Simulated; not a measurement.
# NaRhRb2F6, PBEsol: a self-consistent calculation at fixed positions

Program: an electronic-structure code (development build), plane waves with its own PAW datasets. The cell is a slab in vacuum. It was generated, and needn't be a real material.

## Input

Lengths are in Å, energies in eV and positions fractional. Keys for the starting density, mixing and convergence are left out.

```yaml
crystal:
  lattice:
    - [6.011434, 0.0, 0.0]
    - [3.390906, -5.028724, 0.0]
    - [0.0, 0.0, 20.57901557]
  atoms:
    - { symbol: Na, position: [0.781293, 0.840474, 0.58695789] }
    - { symbol: Rh, position: [0.096446, 0.165616, 0.47943128] }
    - { symbol: Rb, position: [0.44213, 0.479702, 0.52539344] }
    - { symbol: Rb, position: [0.786244, 0.825122, 0.41384519] }
    - { symbol: F, position: [0.229781, 0.333842, 0.41659631] }
    - { symbol: F, position: [0.469682, 0.982364, 0.53509382] }
    - { symbol: F, position: [0.99834, 0.98826, 0.53771379] }
    - { symbol: F, position: [0.77863, 0.281105, 0.41304211] }
    - { symbol: F, position: [0.966318, 0.417407, 0.53158065] }
    - { symbol: F, position: [0.284003, 0.82303, 0.4178662] }
kpoints:
  mp_grid: { grid: [4, 4, 1], shift: [0.5, 0.0, 0.0] }
magnetization:
  spin_polarized: false
scf:
  occupations: { method: fermi_dirac }
  lower_state_search: "off"
hamiltonian:
  pseudopotentials: { kind: paw }
  xc: pbesol
efield:
  axis: 3
  dipole_correction: true
  amplitude: 0.204
basis:
  ecutwfc: 420
```

## Result

- Free energy: -19053.7233 eV per cell, -1905.3723 eV per atom (its zero depends on the PAW datasets)
- Energy extrapolated to zero smearing: -19053.7052 eV per cell
- Valence electrons: 86
- k-points at the start of the run: 8
- Spin: not polarised

Electrons near each atom are the smooth valence density's integral over a sphere (radii in Å: Na 1.40, Rh 1.40, Rb 1.40, F 0.96). The spheres may overlap, only waves up to 11 Å⁻¹ are summed, and the values aren't ionic charges.

| Atom | Electrons |
|---|---|
| Na 1 | 8.59 |
| Rh 2 | 17.14 |
| Rb 3 | 7.47 |
| Rb 4 | 7.46 |
| F 5 | 6.64 |
| F 6 | 6.69 |
| F 7 | 6.74 |
| F 8 | 6.60 |
| F 9 | 6.94 |
| F 10 | 6.63 |

Long-wave Fourier components of the smooth valence density, as its integral over the cell times exp(-iG·r), in electrons:

| h k l | d, Å | Re | Im |
|---|---|---|---|
| 0 0 1 | 20.579 | -79.0 | -6.96 |
| 0 0 2 | 10.290 | 60.4 | 10.8 |
| 0 0 3 | 6.860 | -35.7 | -9.62 |
| 1 1 0 | 5.331 | -5.23 | -11.2 |
| 1 1 1 | 5.161 | 0.74 | 8.95 |
| 1 1 -1 | 5.161 | 8.18 | 14.5 |
| 0 0 4 | 5.145 | 11.7 | 3.75 |
| 0 1 0 | 5.029 | 13.5 | -8.82 |
| 1 0 0 | 4.984 | 15.3 | -2.75 |
| 0 1 1 | 4.885 | -17.1 | 10.9 |
| 0 1 -1 | 4.885 | -7.76 | 7.92 |
| 1 0 1 | 4.844 | -19.0 | 2.47 |
| 1 0 -1 | 4.844 | -10.1 | 5.10 |
| 1 1 2 | 4.733 | 4.17 | -8.29 |

This state isn't known to be the ground state.
